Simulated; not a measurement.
# Sc3RuH4, PBEsol with spin-orbit coupling: a self-consistent calculation at fixed positions

Program: an electronic-structure code (development build), plane waves with its own PAW datasets. The cell is a known structure type with other elements put in, then strained and with its atoms displaced. It was generated, and needn't be a real material.

## Input

Lengths are in Å, energies in eV and positions fractional. Keys for the starting density, mixing and convergence are left out.

```yaml
crystal:
  lattice:
    - [-0.006252, 4.497051, -0.073265]
    - [3.320926, -0.004611, 0.008725]
    - [1.641019, 2.347283, -6.145865]
  atoms:
    - { symbol: Sc, position: [0.48687, 0.001789, 0.0084] }
    - { symbol: Sc, position: [0.181774, 0.196579, 0.618482] }
    - { symbol: Sc, position: [0.7852, 0.805801, 0.375586] }
    - { symbol: Ru, position: [0.987507, 0.508725, 0.010123], spin: 2, spin_axis: [0.24202, 0.34618, -0.90641] }
    - { symbol: H, position: [0.52713, 0.339773, 0.27845] }
    - { symbol: H, position: [0.221908, 0.384604, 0.262145] }
    - { symbol: H, position: [0.469248, 0.631651, 0.736834] }
    - { symbol: H, position: [0.798683, 0.63643, 0.731833] }
kpoints:
  mp_grid: { grid: [4, 6, 3], shift: [0.5, 0.0, 0.5] }
magnetization:
  noncollinear: true
  spin_orbit: true
scf:
  occupations: { method: gaussian, width: 0.19 }
hamiltonian:
  pseudopotentials: { kind: paw_fr }
  xc: pbesol
basis:
  ecutwfc: 420
```

## Result

- Free energy: -12216.4580 eV per cell, -1527.0573 eV per atom (its zero depends on the PAW datasets)
- Energy extrapolated to zero smearing: -12216.4146 eV per cell
- Valence electrons: 53
- k-points at the start of the run: 72
- Spin: spinor wavefunctions, with every site's spin moment under 0.01 μB

Electrons near each atom are the smooth valence density's integral over a sphere (radii in Å: Sc 1.40, Ru 1.40, H 0.66). The spheres may overlap, only waves up to 11 Å⁻¹ are summed, and the values aren't ionic charges.

| Atom | Electrons |
|---|---|
| Sc 1 | 9.63 |
| Sc 2 | 9.59 |
| Sc 3 | 9.66 |
| Ru 4 | 15.17 |
| H 5 | 0.62 |
| H 6 | 0.59 |
| H 7 | 0.58 |
| H 8 | 0.59 |

Long-wave Fourier components of the smooth valence density, as its integral over the cell times exp(-iG·r), in electrons:

| h k l | d, Å | Re | Im |
|---|---|---|---|
| 0 0 1 | 6.111 | 9.43 | -1.64 |
| 1 0 1 | 4.264 | 10.1 | 0.84 |
| 1 0 0 | 4.175 | 8.19 | 0.80 |
| 0 1 0 | 3.209 | -0.82 | 0.48 |
| 0 1 1 | 3.200 | 0.12 | 0.83 |
| 1 0 2 | 3.069 | -7.30 | -2.14 |
| 0 0 2 | 3.055 | 14.2 | -1.85 |
| 1 0 -1 | 2.971 | -6.54 | -0.53 |
| 1 -1 0 | 2.674 | -1.79 | -0.49 |
| 1 1 1 | 2.668 | -1.69 | 1.48 |
| 0 1 -1 | 2.581 | -10.8 | 0.48 |
| 0 1 2 | 2.567 | -10.9 | 0.53 |
| 1 -1 1 | 2.472 | -20.5 | -1.54 |
| 1 1 2 | 2.459 | -19.8 | 0.01 |

This state isn't known to be the ground state.
